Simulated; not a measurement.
# Cu2H2, r2SCAN: a self-consistent calculation at fixed positions

Program: an electronic-structure code (development build), plane waves with its own PAW datasets. The cell matches entry 9008866 of the Crystallography Open Database, at 0.978 times its volume per atom.

## Input

Lengths are in Å, energies in eV and positions fractional. Keys for the starting density, mixing and convergence are left out.

```yaml
crystal:
  lattice:
    - [1.435647, 2.486613, 0.0]
    - [-1.435647, 2.486613, 0.0]
    - [0.0, 0.0, 4.579383]
  atoms:
    - { symbol: Cu, position: [0.33333, 0.33334, 0.0] }
    - { symbol: Cu, position: [0.66666, 0.66667, 0.5] }
    - { symbol: H, position: [0.33333, 0.33334, 0.385] }
    - { symbol: H, position: [0.66666, 0.66667, 0.885] }
kpoints:
  mp_grid: { grid: [7, 7, 4], shift: [0.0, 0.0, 0.0] }
magnetization:
  spin_polarized: false
scf:
  occupations: { method: fermi_dirac }
  lower_state_search: "off"
hamiltonian:
  pseudopotentials: { kind: paw }
  xc: r2scan
basis:
  ecutwfc: 500
```

## Result

- Free energy: -13293.8765 eV per cell, -3323.4691 eV per atom (its zero depends on the PAW datasets)
- Energy extrapolated to zero smearing: -13293.8761 eV per cell
- Valence electrons: 40
- k-points at the start of the run: 24
- Spin: not polarised

Electrons near each atom are the smooth valence density's integral over a sphere (radii in Å: Cu 1.40, H 0.66). The spheres may overlap, only waves up to 11 Å⁻¹ are summed, and the values aren't ionic charges.

| Atom | Electrons |
|---|---|
| Cu 1 | 18.62 |
| Cu 2 | 18.62 |
| H 3 | 0.73 |
| H 4 | 0.73 |

Long-wave Fourier components of the smooth valence density, as its integral over the cell times exp(-iG·r), in electrons:

| h k l | d, Å | Re | Im |
|---|---|---|---|
| 0 1 0 | 2.487 | -13.8 | 0.00 |
| 1 0 0 | 2.487 | -13.8 | 0.00 |
| 1 1 0 | 2.487 | -13.8 | 0.00 |
| 0 0 2 | 2.290 | 25.3 | 1.06 |
| 0 1 1 | 2.185 | -0.58 | -20.4 |
| 0 1 -1 | 2.185 | 0.58 | -20.4 |
| 1 0 1 | 2.185 | -0.58 | -20.4 |
| 1 0 -1 | 2.185 | 0.58 | -20.4 |
| 1 1 1 | 2.185 | 0.58 | 20.4 |
| 1 1 -1 | 2.185 | -0.58 | 20.4 |
| 0 1 2 | 1.684 | -9.87 | -0.33 |
| 0 1 -2 | 1.684 | -9.87 | 0.33 |
| 1 0 2 | 1.684 | -9.87 | -0.33 |
| 1 0 -2 | 1.684 | -9.87 | 0.33 |

This state isn't known to be the ground state.
